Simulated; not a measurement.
# Ga2CdS4, a composed functional: a self-consistent calculation at fixed positions

Program: an electronic-structure code (development build), plane waves with its own PAW datasets. The cell is strained, with displaced atoms. It was generated, and needn't be a real material.

## Input

Lengths are in Å, energies in eV and positions fractional. Keys for the starting density, mixing and convergence are left out.

```yaml
crystal:
  lattice:
    - [-0.00195, 5.679634, 0.015096]
    - [5.668021, -0.00195, 0.002841]
    - [2.830469, 2.825205, -5.133662]
  atoms:
    - { symbol: Ga, position: [0.50895, 0.51235, 0.990172] }
    - { symbol: Ga, position: [0.775083, 0.235384, 0.497073] }
    - { symbol: Cd, position: [0.992065, 0.983012, 0.003355] }
    - { symbol: S, position: [0.400307, 0.404887, 0.725272] }
    - { symbol: S, position: [0.598113, 0.098207, 0.281197] }
    - { symbol: S, position: [0.877941, 0.886959, 0.695754] }
    - { symbol: S, position: [0.136754, 0.59595, 0.275147] }
kpoints:
  mp_grid: { grid: [2, 2, 2], shift: [0, 0, 0] }
magnetization:
  spin_polarized: false
scf:
  occupations: { method: gaussian, width: 0.2638 }
hamiltonian:
  pseudopotentials: { kind: paw }
  xc: { preset: r2scan0, exx: 0.128 }
basis:
  ecutwfc: 500
```

## Result

The hybrid ran on the mesh above. Its free energy and density were then corrected to a 4×4×4 mesh, by adding the change that an r2SCAN run showed between the two meshes.

- Free energy: -19475.4341 eV per cell, -2782.2049 eV per atom (its zero depends on the PAW datasets)
- Valence electrons: 70
- k-points at the start of the run: 8
- Spin: not polarised

Electrons near each atom are the smooth valence density's integral over a sphere (radii in Å: Ga 1.40, Cd 1.40, S 1.32). The spheres may overlap, only waves up to 11 Å⁻¹ are summed, and the values aren't ionic charges.

| Atom | Electrons |
|---|---|
| Ga 1 | 11.98 |
| Ga 2 | 12.29 |
| Cd 3 | 18.69 |
| S 4 | 5.29 |
| S 5 | 5.29 |
| S 6 | 5.50 |
| S 7 | 5.36 |

Long-wave Fourier components of the smooth valence density, as the integral over the cell of the density times exp(-iG·r), in electrons:

| h k l | d, Å | Re | Im |
|---|---|---|---|
| 0 0 1 | 5.143 | 13.2 | -0.05 |
| 1 0 0 | 4.983 | 6.48 | 11.9 |
| 0 1 0 | 4.966 | 6.54 | -7.94 |
| 0 1 1 | 4.962 | 3.68 | 11.5 |
| 1 0 1 | 4.961 | 3.03 | -10.9 |
| 1 -1 0 | 4.013 | 16.0 | 3.17 |
| 1 1 1 | 4.011 | 15.5 | 2.02 |
| 1 1 0 | 3.169 | 32.2 | 11.6 |
| 1 -1 -1 | 3.169 | 31.2 | -14.7 |
| 1 -1 1 | 3.159 | 32.1 | 8.52 |
| 1 1 2 | 3.156 | 33.0 | -9.75 |
| 1 0 -1 | 2.942 | 3.40 | -7.09 |
| 0 1 -1 | 2.935 | 3.51 | 11.6 |
| 0 1 2 | 2.932 | 6.80 | -8.67 |

This state isn't known to be the ground state.
